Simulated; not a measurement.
# Sb2Er2, PBE: a self-consistent calculation at fixed positions

Program: an electronic-structure code (development build), plane waves with its own PAW datasets. The cell is a known structure type with other elements put in, then strained and with its atoms displaced. It was generated, and needn't be a real material.

## Input

Lengths are in Å, energies in eV and positions fractional. Keys for the starting density, mixing and convergence are left out.

```yaml
crystal:
  lattice:
    - [4.605665, 0.013512, -0.237132]
    - [2.28616, -5.846405, -0.095482]
    - [0.213617, 0.016852, -4.049564]
  atoms:
    - { symbol: Sb, position: [0.41094, 0.18128, 0.75695] }
    - { symbol: Sb, position: [0.603469, 0.814848, 0.243244] }
    - { symbol: Er, position: [0.129981, 0.712858, 0.757003] }
    - { symbol: Er, position: [0.862779, 0.28071, 0.251433] }
kpoints:
  mp_grid: { grid: [4, 3, 5], shift: [0.5, 0.0, 0.5] }
magnetization:
  spin_polarized: false
scf:
  occupations: { method: fermi_dirac }
  lower_state_search: "off"
hamiltonian:
  pseudopotentials: { kind: paw }
  xc: pbe
basis:
  ecutwfc: 420
```

## Result

- Free energy: -37144.0662 eV per cell, -9286.0165 eV per atom (its zero depends on the PAW datasets)
- Energy extrapolated to zero smearing: -37143.5244 eV per cell
- Valence electrons: 74
- k-points at the start of the run: 30
- Spin: not polarised

Electrons near each atom are the smooth valence density's integral over a sphere (radii in Å: Sb 1.40, Er 1.40). The spheres may overlap, only waves up to 11 Å⁻¹ are summed, and the values aren't ionic charges.

| Atom | Electrons |
|---|---|
| Sb 1 | 13.26 |
| Sb 2 | 13.27 |
| Er 3 | 20.04 |
| Er 4 | 20.04 |

Long-wave Fourier components of the smooth valence density, as its integral over the cell times exp(-iG·r), in electrons:

| h k l | d, Å | Re | Im |
|---|---|---|---|
| 0 1 0 | 5.853 | 2.20 | -0.04 |
| 1 0 0 | 4.278 | 4.80 | 1.38 |
| 1 1 0 | 4.263 | 1.18 | 1.52 |
| 0 0 1 | 4.033 | 1.55 | -0.02 |
| 0 1 -1 | 3.333 | 12.8 | 1.20 |
| 0 1 1 | 3.309 | -12.4 | 0.40 |
| 1 0 1 | 3.093 | 32.2 | -0.53 |
| 1 1 1 | 3.078 | -33.8 | -0.05 |
| 1 -1 0 | 2.980 | -21.8 | -0.26 |
| 1 2 0 | 2.965 | -24.1 | -1.73 |
| 0 2 0 | 2.926 | -37.9 | -1.34 |
| 1 1 -1 | 2.801 | 30.7 | 1.32 |
| 1 0 -1 | 2.799 | -30.3 | -0.54 |
| 1 -1 1 | 2.485 | 27.0 | -1.14 |

This state isn't known to be the ground state.
